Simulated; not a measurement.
# ZrS, PBE: a self-consistent calculation at fixed positions

Program: an electronic-structure code (development build), plane waves with its own PAW datasets. The system is an isolated atom, molecule or cluster in a periodic box.

## Input

Lengths are in Å, energies in eV and positions fractional. Keys for the starting density, mixing and convergence are left out.

```yaml
crystal:
  lattice:
    - [10.704354, 0.0, 0.0]
    - [0.0, 10.383198, 0.0]
    - [0.0, 0.0, 12.839341]
  atoms:
    - { symbol: Zr, position: [0.735123, 0.219291, 0.285652] }
    - { symbol: S, position: [0.600955, 0.045928, 0.170107] }
kpoints:
  mp_grid: { grid: [1, 1, 1], shift: [0.0, 0.0, 0.0] }
magnetization:
  spin_polarized: false
scf:
  occupations: { method: fermi_dirac }
  lower_state_search: "off"
hamiltonian:
  pseudopotentials: { kind: paw }
  xc: pbe
basis:
  ecutwfc: 420
```

## Result

- Free energy: -5080.6339 eV per cell, -2540.3170 eV per atom (its zero depends on the PAW datasets)
- Energy extrapolated to zero smearing: -5080.4968 eV per cell
- Valence electrons: 18
- k-points at the start of the run: 1
- Spin: not polarised

Electrons near each atom are the smooth valence density's integral over a sphere (radii in Å: Zr 1.40, S 1.32). The spheres may overlap, only waves up to 11 Å⁻¹ are summed, and the values aren't ionic charges.

| Atom | Electrons |
|---|---|
| Zr 1 | 9.65 |
| S 2 | 4.96 |

Long-wave Fourier components of the smooth valence density, as its integral over the cell times exp(-iG·r), in electrons:

| h k l | d, Å | Re | Im |
|---|---|---|---|
| 0 0 1 | 12.839 | 0.51 | -16.1 |
| 1 0 0 | 10.704 | -5.85 | 14.3 |
| 0 1 0 | 10.383 | 7.82 | -12.3 |
| 1 0 1 | 8.222 | 11.1 | 4.37 |
| 1 0 -1 | 8.222 | -14.9 | -5.60 |
| 0 1 1 | 8.073 | -9.16 | -5.34 |
| 0 1 -1 | 8.073 | 13.4 | 8.12 |
| 1 1 0 | 7.453 | 6.37 | 7.43 |
| 1 -1 0 | 7.453 | -15.1 | 2.87 |
| 1 1 1 | 6.446 | 3.01 | -4.89 |
| 1 1 -1 | 6.446 | -9.95 | 7.64 |
| 1 -1 1 | 6.446 | 2.24 | 14.3 |
| 1 -1 -1 | 6.446 | -2.75 | -13.0 |
| 0 0 2 | 6.420 | -11.6 | -0.27 |

This state isn't known to be the ground state.
